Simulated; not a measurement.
# Cs2Gd2Zn2Se6, PBE: a self-consistent calculation at fixed positions

Program: an electronic-structure code (development build), plane waves with its own PAW datasets. The cell is strained, with displaced atoms. It was generated, and needn't be a real material.

## Input

Lengths are in Å, energies in eV and positions fractional. Keys for the starting density, mixing and convergence are left out.

```yaml
crystal:
  lattice:
    - [4.163692, 0.010729, -0.055874]
    - [2.061558, -8.037307, -0.046202]
    - [0.147566, -0.025508, -10.962159]
  atoms:
    - { symbol: Cs, position: [0.698936, 0.532265, 0.76248] }
    - { symbol: Cs, position: [0.237952, 0.487398, 0.243936] }
    - { symbol: Gd, position: [0.029594, 0.988739, 0.027727] }
    - { symbol: Gd, position: [0.989408, 0.993255, 0.508399] }
    - { symbol: Zn, position: [0.458646, 0.094162, 0.762798] }
    - { symbol: Zn, position: [0.496026, 0.911306, 0.253151] }
    - { symbol: Se, position: [0.395779, 0.229577, 0.950972] }
    - { symbol: Se, position: [0.62237, 0.767768, 0.431293] }
    - { symbol: Se, position: [0.665644, 0.747158, 0.049012] }
    - { symbol: Se, position: [0.391792, 0.255747, 0.568993] }
    - { symbol: Se, position: [0.030947, 0.894957, 0.741102] }
    - { symbol: Se, position: [0.967842, 0.122214, 0.250091] }
kpoints:
  mp_grid: { grid: [5, 3, 2], shift: [0.5, 0.5, 0.5] }
magnetization:
  spin_polarized: false
scf:
  occupations: { method: fermi_dirac }
  lower_state_search: "off"
hamiltonian:
  pseudopotentials: { kind: paw }
  xc: pbe
basis:
  ecutwfc: 420
```

## Result

- Free energy: -69460.0102 eV per cell, -5788.3342 eV per atom (its zero depends on the PAW datasets)
- Energy extrapolated to zero smearing: -69459.1468 eV per cell
- Valence electrons: 174
- k-points at the start of the run: 15
- Spin: not polarised

Electrons near each atom are the smooth valence density's integral over a sphere (radii in Å: Cs 1.40, Gd 1.40, Zn 1.40, Se 1.40). The spheres may overlap, only waves up to 11 Å⁻¹ are summed, and the values aren't ionic charges.

| Atom | Electrons |
|---|---|
| Cs 1 | 6.69 |
| Cs 2 | 6.69 |
| Gd 3 | 15.86 |
| Gd 4 | 15.83 |
| Zn 5 | 11.30 |
| Zn 6 | 11.34 |
| Se 7 | 15.07 |
| Se 8 | 15.14 |
| Se 9 | 15.05 |
| Se 10 | 15.00 |
| Se 11 | 15.09 |
| Se 12 | 15.11 |

Long-wave Fourier components of the smooth valence density, as its integral over the cell times exp(-iG·r), in electrons:

| h k l | d, Å | Re | Im |
|---|---|---|---|
| 0 0 1 | 10.959 | 1.93 | -2.08 |
| 0 1 0 | 8.043 | 62.3 | 1.20 |
| 0 1 1 | 6.498 | 11.5 | -1.60 |
| 0 1 -1 | 6.469 | -12.7 | 0.81 |
| 0 0 2 | 5.480 | 8.78 | -5.65 |
| 0 1 2 | 4.538 | -1.20 | -1.17 |
| 0 1 -2 | 4.519 | 5.02 | 5.64 |
| 1 0 0 | 4.035 | -5.20 | -0.27 |
| 1 1 0 | 4.025 | -6.98 | 1.12 |
| 0 2 0 | 4.021 | -4.52 | 1.20 |
| 1 0 1 | 3.817 | 10.4 | -5.02 |
| 1 1 1 | 3.812 | -28.7 | -1.76 |
| 0 2 1 | 3.781 | -4.02 | -7.53 |
| 0 2 -1 | 3.769 | 2.47 | -7.94 |

This state isn't known to be the ground state.
